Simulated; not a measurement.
# Cu2Ce2Sn2, PBE: a self-consistent calculation at fixed positions

Program: an electronic-structure code (development build), plane waves with its own PAW datasets. The cell is strained, with displaced atoms. It was generated, and needn't be a real material.

## Input

Lengths are in Å, energies in eV and positions fractional. Keys for the starting density, mixing and convergence are left out.

```yaml
crystal:
  lattice:
    - [2.356852, 4.137635, -0.062106]
    - [-2.329202, 4.121671, -0.027961]
    - [-0.058597, -0.089239, 7.9327]
  atoms:
    - { symbol: Cu, position: [0.327067, 0.291861, 0.257672] }
    - { symbol: Cu, position: [0.621838, 0.680052, 0.747146] }
    - { symbol: Ce, position: [0.003156, 0.021809, 0.001707] }
    - { symbol: Ce, position: [0.012858, 0.000576, 0.501581] }
    - { symbol: Sn, position: [0.299297, 0.341296, 0.767499] }
    - { symbol: Sn, position: [0.704061, 0.67746, 0.268086] }
kpoints:
  mp_grid: { grid: [5, 5, 3], shift: [0.5, 0.5, 0.5] }
magnetization:
  spin_polarized: false
scf:
  occupations: { method: fermi_dirac }
  lower_state_search: "off"
hamiltonian:
  pseudopotentials: { kind: paw }
  xc: pbe
basis:
  ecutwfc: 420
```

## Result

- Free energy: -38452.3442 eV per cell, -6408.7240 eV per atom (its zero depends on the PAW datasets)
- Energy extrapolated to zero smearing: -38452.0551 eV per cell
- Valence electrons: 90
- k-points at the start of the run: 38
- Spin: not polarised

Electrons near each atom are the smooth valence density's integral over a sphere (radii in Å: Cu 1.40, Ce 1.40, Sn 1.40). The spheres may overlap, only waves up to 11 Å⁻¹ are summed, and the values aren't ionic charges.

| Atom | Electrons |
|---|---|
| Cu 1 | 18.46 |
| Cu 2 | 18.38 |
| Ce 3 | 9.25 |
| Ce 4 | 9.25 |
| Sn 5 | 12.35 |
| Sn 6 | 12.42 |

Long-wave Fourier components of the smooth valence density, as its integral over the cell times exp(-iG·r), in electrons:

| h k l | d, Å | Re | Im |
|---|---|---|---|
| 0 0 1 | 7.931 | -1.25 | 0.01 |
| 1 1 0 | 4.129 | -17.6 | -5.10 |
| 1 0 0 | 4.087 | -11.7 | -3.78 |
| 0 1 0 | 4.064 | -7.64 | -1.36 |
| 0 0 2 | 3.965 | -38.5 | 5.18 |
| 1 1 -1 | 3.696 | -11.1 | -6.61 |
| 1 0 -1 | 3.668 | 7.23 | 3.03 |
| 1 1 1 | 3.630 | 12.6 | 8.30 |
| 0 1 1 | 3.619 | -12.9 | -5.75 |
| 0 1 -1 | 3.614 | 13.2 | 1.41 |
| 1 0 1 | 3.598 | -6.21 | -5.41 |
| 1 1 -2 | 2.892 | 35.5 | 5.57 |
| 1 0 -2 | 2.880 | 28.3 | 3.71 |
| 0 1 2 | 2.841 | 26.9 | -2.17 |

This state isn't known to be the ground state.
